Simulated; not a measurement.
# Fe2Rb2S4, r2SCAN: a self-consistent calculation at fixed positions

Program: an electronic-structure code (development build), plane waves with its own PAW datasets. The cell is strained, with displaced atoms. It was generated, and needn't be a real material.

## Input

Lengths are in Å, energies in eV and positions fractional. Keys for the starting density, mixing and convergence are left out.

```yaml
crystal:
  lattice:
    - [3.652247, 5.966236, -0.161107]
    - [3.795649, -6.054567, 0.082782]
    - [2.155387, 0.079961, -5.106658]
  atoms:
    - { symbol: Fe, position: [0.970931, 0.016461, 0.796052] }
    - { symbol: Fe, position: [0.949151, 0.99233, 0.258846] }
    - { symbol: Rb, position: [0.353505, 0.617844, 0.806731] }
    - { symbol: Rb, position: [0.606746, 0.380954, 0.289535] }
    - { symbol: S, position: [0.314963, 0.098159, 0.917676] }
    - { symbol: S, position: [0.847992, 0.677727, 0.601391] }
    - { symbol: S, position: [0.689569, 0.908894, 0.134963] }
    - { symbol: S, position: [0.133059, 0.329814, 0.363469] }
kpoints:
  mp_grid: { grid: [3, 3, 4], shift: [0.0, 0.0, 0.0] }
magnetization:
  spin_polarized: false
scf:
  occupations: { method: fermi_dirac }
  lower_state_search: "off"
hamiltonian:
  pseudopotentials: { kind: paw }
  xc: r2scan
basis:
  ecutwfc: 500
```

## Result

- Free energy: -19153.2701 eV per cell, -2394.1588 eV per atom (its zero depends on the PAW datasets)
- Energy extrapolated to zero smearing: -19153.1320 eV per cell
- Valence electrons: 74
- k-points at the start of the run: 19
- Spin: not polarised

Electrons near each atom are the smooth valence density's integral over a sphere (radii in Å: Fe 1.40, Rb 1.40, S 1.32). The spheres may overlap, only waves up to 11 Å⁻¹ are summed, and the values aren't ionic charges.

| Atom | Electrons |
|---|---|
| Fe 1 | 15.54 |
| Fe 2 | 15.94 |
| Rb 3 | 7.48 |
| Rb 4 | 7.48 |
| S 5 | 5.15 |
| S 6 | 5.16 |
| S 7 | 5.65 |
| S 8 | 5.21 |

Long-wave Fourier components of the smooth valence density, as its integral over the cell times exp(-iG·r), in electrons:

| h k l | d, Å | Re | Im |
|---|---|---|---|
| 0 1 0 | 6.035 | 22.0 | -0.97 |
| 1 -1 0 | 6.005 | 34.3 | 8.24 |
| 1 0 0 | 5.841 | 20.5 | 6.21 |
| 0 0 1 | 5.080 | 4.16 | -2.61 |
| 1 0 1 | 4.785 | 7.23 | -3.20 |
| 0 1 1 | 4.739 | 2.82 | -0.20 |
| 1 -1 1 | 3.960 | 0.19 | 1.84 |
| 1 -1 -1 | 3.802 | 2.75 | 5.31 |
| 1 1 1 | 3.569 | 8.50 | 1.31 |
| 1 -2 0 | 3.512 | 27.8 | 7.62 |
| 1 1 0 | 3.414 | 21.5 | 6.60 |
| 2 -1 0 | 3.398 | 26.9 | 14.9 |
| 0 1 -1 | 3.374 | 14.6 | 1.44 |
| 1 0 -1 | 3.289 | -10.1 | -3.17 |

This state isn't known to be the ground state.
